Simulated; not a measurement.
# N2Na6Pb4Zn2Zr2, revPBE: a self-consistent calculation at fixed positions

Program: an electronic-structure code (development build), plane waves with its own PAW datasets. The cell is a stack of two films. It was generated, and needn't be a real material.

## Input

Lengths are in Å, energies in eV and positions fractional. Keys for the starting density, mixing and convergence are left out.

```yaml
crystal:
  lattice:
    - [4.979294, -0.012416, -0.010833]
    - [-0.012416, 4.900445, -0.023701]
    - [-0.037877, -0.082866, 16.955782]
  atoms:
    - { symbol: "N", position: [0.475625, 0.387708, 0.189041] }
    - { symbol: "N", position: [0.489552, 0.40694, 0.440059] }
    - { symbol: Na, position: [0.490821, 0.358359, 0.066941] }
    - { symbol: Na, position: [0.464566, 0.428331, 0.309856] }
    - { symbol: Na, position: [0.970184, 0.377112, 0.188125] }
    - { symbol: Na, position: [0.990943, 0.403925, 0.445887] }
    - { symbol: Na, position: [0.466212, 0.900942, 0.187902] }
    - { symbol: Na, position: [0.463638, 0.9069, 0.440746] }
    - { symbol: Pb, position: [0.510431, 0.596923, 0.571983] }
    - { symbol: Pb, position: [0.997642, 0.06356, 0.797408] }
    - { symbol: Zn, position: [0.025059, 0.56924, 0.686166] }
    - { symbol: Zn, position: [0.475503, 0.05715, 0.908397] }
    - { symbol: Zr, position: [0.022439, 0.106336, 0.569517] }
    - { symbol: Zr, position: [0.494724, 0.53432, 0.794293] }
    - { symbol: Pb, position: [0.493096, 0.069743, 0.67975] }
    - { symbol: Pb, position: [0.027634, 0.578319, 0.908495] }
kpoints:
  mp_grid: { grid: [4, 4, 1], shift: [0.5, 0.5, 0.0] }
magnetization:
  spin_polarized: false
scf:
  occupations: { method: gaussian, width: 0.0326 }
  lower_state_search: "off"
hamiltonian:
  pseudopotentials: { kind: paw }
  xc: revpbe
basis:
  ecutwfc: 420
```

## Result

- Free energy: -72385.4135 eV per cell, -4524.0883 eV per atom (its zero depends on the PAW datasets)
- Energy extrapolated to zero smearing: -72385.4094 eV per cell
- Valence electrons: 168
- k-points at the start of the run: 8
- Spin: not polarised

Electrons near each atom are the smooth valence density's integral over a sphere (radii in Å: N 1.02, Na 1.40, Pb 1.40, Zn 1.40, Zr 1.40). The spheres may overlap, only waves up to 11 Å⁻¹ are summed, and the values aren't ionic charges.

| Atom | Electrons |
|---|---|
| N 1 | 4.60 |
| N 2 | 4.55 |
| Na 3 | 8.46 |
| Na 4 | 8.63 |
| Na 5 | 8.30 |
| Na 6 | 8.42 |
| Na 7 | 8.33 |
| Na 8 | 8.42 |
| Pb 9 | 12.10 |
| Pb 10 | 12.09 |
| Zn 11 | 11.14 |
| Zn 12 | 11.00 |
| Zr 13 | 9.90 |
| Zr 14 | 9.91 |
| Pb 15 | 12.20 |
| Pb 16 | 12.06 |

Long-wave Fourier components of the smooth valence density, as its integral over the cell times exp(-iG·r), in electrons:

| h k l | d, Å | Re | Im |
|---|---|---|---|
| 0 0 1 | 16.955 | -12.5 | 31.5 |
| 0 0 2 | 8.477 | -10.8 | -2.88 |
| 0 0 3 | 5.652 | -22.3 | 7.89 |
| 1 0 0 | 4.979 | -24.7 | -11.0 |
| 0 1 0 | 4.900 | -18.6 | -16.4 |
| 1 0 -1 | 4.783 | 0.41 | -17.2 |
| 1 0 1 | 4.772 | 2.23 | 16.8 |
| 0 1 -1 | 4.720 | 11.3 | -15.8 |
| 0 1 1 | 4.695 | -6.57 | 9.67 |
| 1 0 -2 | 4.302 | -4.36 | -3.91 |
| 1 0 2 | 4.285 | 0.55 | 4.37 |
| 0 1 -2 | 4.261 | 2.44 | 0.74 |
| 0 0 4 | 4.239 | -9.54 | 24.3 |
| 0 1 2 | 4.225 | -2.89 | 2.73 |

This state isn't known to be the ground state.
